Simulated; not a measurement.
# Ni4C4O12, PBE +U: a self-consistent calculation at fixed positions

Program: an electronic-structure code (development build), plane waves with its own PAW datasets. The cell matches entry 9000102 of the Crystallography Open Database, at 1.021 times its volume per atom.

## Input

Lengths are in Å, energies in eV and positions fractional. Keys for the starting density, mixing and convergence are left out.

```yaml
crystal:
  lattice:
    - [0.0, 2.67304252, 9.88442455]
    - [4.62985917, 0.0, 0.0]
    - [0.0, -2.67305259, 4.94221227]
  atoms:
    - { symbol: Ni, position: [0.0, 0.0, 0.0] }
    - { symbol: Ni, position: [0.5, 0.5, 0.0] }
    - { symbol: Ni, position: [0.0, 0.5, 0.5] }
    - { symbol: Ni, position: [0.5, 0.0, 0.5] }
    - { symbol: C, position: [0.25, 0.0, 0.25] }
    - { symbol: C, position: [0.75, 0.5, 0.25] }
    - { symbol: C, position: [0.25, 0.5, 0.75] }
    - { symbol: C, position: [0.75, 0.0, 0.75] }
    - { symbol: O, position: [0.25, 0.2797, 0.25] }
    - { symbol: O, position: [0.75, 0.7797, 0.25] }
    - { symbol: O, position: [0.38985, 0.86015, 0.9703] }
    - { symbol: O, position: [0.88985, 0.36015, 0.9703] }
    - { symbol: O, position: [0.11015, 0.86015, 0.5297] }
    - { symbol: O, position: [0.61015, 0.36015, 0.5297] }
    - { symbol: O, position: [0.25, 0.2203, 0.75] }
    - { symbol: O, position: [0.75, 0.7203, 0.75] }
    - { symbol: O, position: [0.11015, 0.63985, 0.0297] }
    - { symbol: O, position: [0.61015, 0.13985, 0.0297] }
    - { symbol: O, position: [0.38985, 0.63985, 0.4703] }
    - { symbol: O, position: [0.88985, 0.13985, 0.4703] }
kpoints:
  mp_grid: { grid: [3, 4, 5], shift: [0.0, 0.0, 0.0] }
magnetization:
  spin_polarized: true
scf:
  occupations: { method: tetrahedron }
hamiltonian:
  pseudopotentials: { kind: paw }
  xc: pbe
  hubbard:
    projectors: all-electron-ortho-atomic
    sites: [{ species: Ni, l: d, u: 6.12, j: 0.76 }]
basis:
  ecutwfc: 420
```

## Result

- Free energy: -31162.1585 eV per cell, -1558.1079 eV per atom (its zero depends on the PAW datasets)
- Valence electrons: 160
- k-points at the start of the run: 31 (the crystal's symmetry wasn't imposed)
- Spin: collinear
- Total spin moment of the cell: about 0.0 μB

Electrons near each atom are the smooth valence density's integral over a sphere (radii in Å: Ni 1.38, C 1.06, O 0.95). The spheres may overlap, only waves up to 11 Å⁻¹ are summed, and the values aren't ionic charges. The spin moments are the program's own, from other spheres that don't overlap.

| Atom | Electrons | Spin moment, μB |
|---|---|---|
| Ni 1 | 17.36 | -1.73 |
| Ni 2 | 17.36 | -1.73 |
| Ni 3 | 17.36 | 1.73 |
| Ni 4 | 17.36 | 1.73 |
| C 5 | 5.84 | 0.00 |
| C 6 | 5.84 | 0.00 |
| C 7 | 5.84 | 0.00 |
| C 8 | 5.84 | 0.00 |
| O 9 | 5.98 | 0.00 |
| O 10 | 5.98 | 0.00 |
| O 11 | 5.98 | 0.00 |
| O 12 | 5.98 | 0.00 |
| O 13 | 5.98 | 0.00 |
| O 14 | 5.98 | 0.00 |
| O 15 | 5.98 | 0.00 |
| O 16 | 5.98 | 0.00 |
| O 17 | 5.98 | 0.00 |
| O 18 | 5.98 | 0.00 |
| O 19 | 5.98 | 0.00 |
| O 20 | 5.98 | 0.00 |

Long-wave Fourier components of the smooth valence density, as its integral over the cell times exp(-iG·r), in electrons:

| h k l | d, Å | Re | Im |
|---|---|---|---|
| 1 1 1 | 3.527 | 35.7 | 0.00 |
| 1 -1 1 | 3.527 | 35.7 | 0.00 |
| 2 0 0 | 3.527 | 35.7 | 0.00 |
| 2 0 2 | 2.722 | 68.6 | 0.00 |
| 3 1 1 | 2.722 | 68.6 | 0.00 |
| 3 -1 1 | 2.722 | 68.6 | 0.00 |
| 4 0 2 | 2.471 | -4.11 | 0.00 |
| 0 2 0 | 2.315 | 33.3 | 0.00 |
| 1 1 -1 | 2.315 | 33.3 | 0.00 |
| 1 -1 -1 | 2.315 | 33.3 | 0.00 |
| 2 2 1 | 2.096 | -30.0 | 0.00 |
| 2 -2 1 | 2.096 | 30.0 | 0.00 |
| 1 1 2 | 2.096 | 30.0 | 0.00 |
| 1 -1 2 | 2.096 | -30.0 | 0.00 |

This state isn't known to be the ground state.
